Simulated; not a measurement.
# BeSe, PBE0: a self-consistent calculation at fixed positions

Program: an electronic-structure code (development build), plane waves with its own PAW datasets. The cell is strained, with displaced atoms. It was generated, and needn't be a real material.

## Input

Lengths are in Å, energies in eV and positions fractional. Keys for the starting density, mixing and convergence are left out.

```yaml
crystal:
  lattice:
    - [-0.105278, 2.666402, 2.498851]
    - [2.424087, -0.124657, 2.518229]
    - [2.400967, 2.66266, -0.101537]
  atoms:
    - { symbol: Be, position: [0.057155, 0.931123, 0.011559] }
    - { symbol: Se, position: [0.268418, 0.25364, 0.261995] }
kpoints:
  mp_grid: { grid: [4, 4, 4], shift: [0, 0, 0] }
magnetization:
  spin_polarized: false
scf:
  occupations: { method: fermi_dirac }
hamiltonian:
  pseudopotentials: { kind: paw }
  xc: pbe0
basis:
  ecutwfc: 420
```

## Result

The hybrid ran on the mesh above. Its free energy and density were then corrected to a 6×6×6 mesh, by adding the change that a PBE run showed between the two meshes.

- Free energy: -5564.9536 eV per cell, -2782.4768 eV per atom (its zero depends on the PAW datasets)
- Valence electrons: 18
- k-points at the start of the run: 36
- Spin: not polarised

Electrons near each atom are the smooth valence density's integral over a sphere (radii in Å: Be 1.31, Se 1.40). The spheres may overlap, only waves up to 11 Å⁻¹ are summed, and the values aren't ionic charges.

| Atom | Electrons |
|---|---|
| Be 1 | 2.12 |
| Se 2 | 15.29 |

Long-wave Fourier components of the smooth valence density, as its integral over the cell times exp(-iG·r), in electrons:

| h k l | d, Å | Re | Im |
|---|---|---|---|
| 0 1 0 | 3.031 | 0.24 | -10.8 |
| 1 0 0 | 3.014 | -0.76 | -11.1 |
| 0 0 1 | 3.003 | -0.28 | -11.0 |
| 1 1 1 | 2.850 | 2.69 | 10.3 |
| 1 0 1 | 2.722 | -9.71 | 1.75 |
| 1 1 0 | 2.556 | -9.33 | 1.35 |
| 0 1 1 | 2.462 | -9.12 | 1.01 |
| 0 1 -1 | 1.909 | 7.33 | 0.39 |
| 1 -1 0 | 1.874 | 7.19 | -0.69 |
| 2 1 1 | 1.821 | 6.66 | -2.30 |
| 1 0 -1 | 1.804 | 6.98 | -0.29 |
| 1 1 2 | 1.782 | 6.57 | -1.97 |
| 1 2 1 | 1.744 | 6.44 | -1.59 |
| 1 -1 1 | 1.657 | -1.16 | -6.13 |

This state isn't known to be the ground state.
